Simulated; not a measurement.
# Ge2Rh2, PBE: a self-consistent calculation at fixed positions

Program: an electronic-structure code (development build), plane waves with its own PAW datasets. The cell is a known structure type with other elements put in, then strained and with its atoms displaced. It was generated, and needn't be a real material.

## Input

Lengths are in Å, energies in eV and positions fractional. Keys for the starting density, mixing and convergence are left out.

```yaml
crystal:
  lattice:
    - [1.833547, 3.422059, -0.011444]
    - [-1.563892, 3.266374, 0.007098]
    - [-0.025884, -0.003502, 4.980603]
  atoms:
    - { symbol: Ge, position: [0.348871, 0.275483, 0.284717] }
    - { symbol: Ge, position: [0.715245, 0.650959, 0.742091] }
    - { symbol: Rh, position: [0.996815, 0.008748, 0.977363] }
    - { symbol: Rh, position: [0.955134, 0.025116, 0.467373] }
kpoints:
  mp_grid: { grid: [6, 6, 4], shift: [0.0, 0.0, 0.0] }
magnetization:
  spin_polarized: false
scf:
  occupations: { method: fermi_dirac, width: 0.0434 }
  lower_state_search: "off"
hamiltonian:
  pseudopotentials: { kind: paw }
  xc: pbe
basis:
  ecutwfc: 420
```

## Result

- Free energy: -21395.3951 eV per cell, -5348.8488 eV per atom (its zero depends on the PAW datasets)
- Energy extrapolated to zero smearing: -21395.3899 eV per cell
- Valence electrons: 62
- k-points at the start of the run: 76
- Spin: not polarised

Electrons near each atom are the smooth valence density's integral over a sphere (radii in Å: Ge 1.40, Rh 1.40). The spheres may overlap, only waves up to 11 Å⁻¹ are summed, and the values aren't ionic charges.

| Atom | Electrons |
|---|---|
| Ge 1 | 13.69 |
| Ge 2 | 13.62 |
| Rh 3 | 16.84 |
| Rh 4 | 17.11 |

Long-wave Fourier components of the smooth valence density, as its integral over the cell times exp(-iG·r), in electrons:

| h k l | d, Å | Re | Im |
|---|---|---|---|
| 0 0 1 | 4.980 | -3.01 | -0.60 |
| 1 1 0 | 3.334 | 9.17 | 0.63 |
| 1 0 0 | 3.131 | 13.9 | 4.99 |
| 0 1 0 | 2.921 | 13.8 | -3.95 |
| 1 1 -1 | 2.772 | -11.6 | -2.33 |
| 1 1 1 | 2.770 | 15.3 | -3.03 |
| 1 0 -1 | 2.663 | 17.0 | -3.96 |
| 1 0 1 | 2.639 | -13.6 | 1.36 |
| 0 1 1 | 2.529 | -14.9 | -1.84 |
| 0 1 -1 | 2.510 | 16.2 | 6.64 |
| 0 0 2 | 2.490 | 0.41 | 8.95 |
| 1 1 -2 | 1.996 | 24.9 | -1.53 |
| 1 1 2 | 1.995 | 18.9 | 4.10 |
| 1 0 -2 | 1.959 | 14.8 | -2.55 |

This state isn't known to be the ground state.
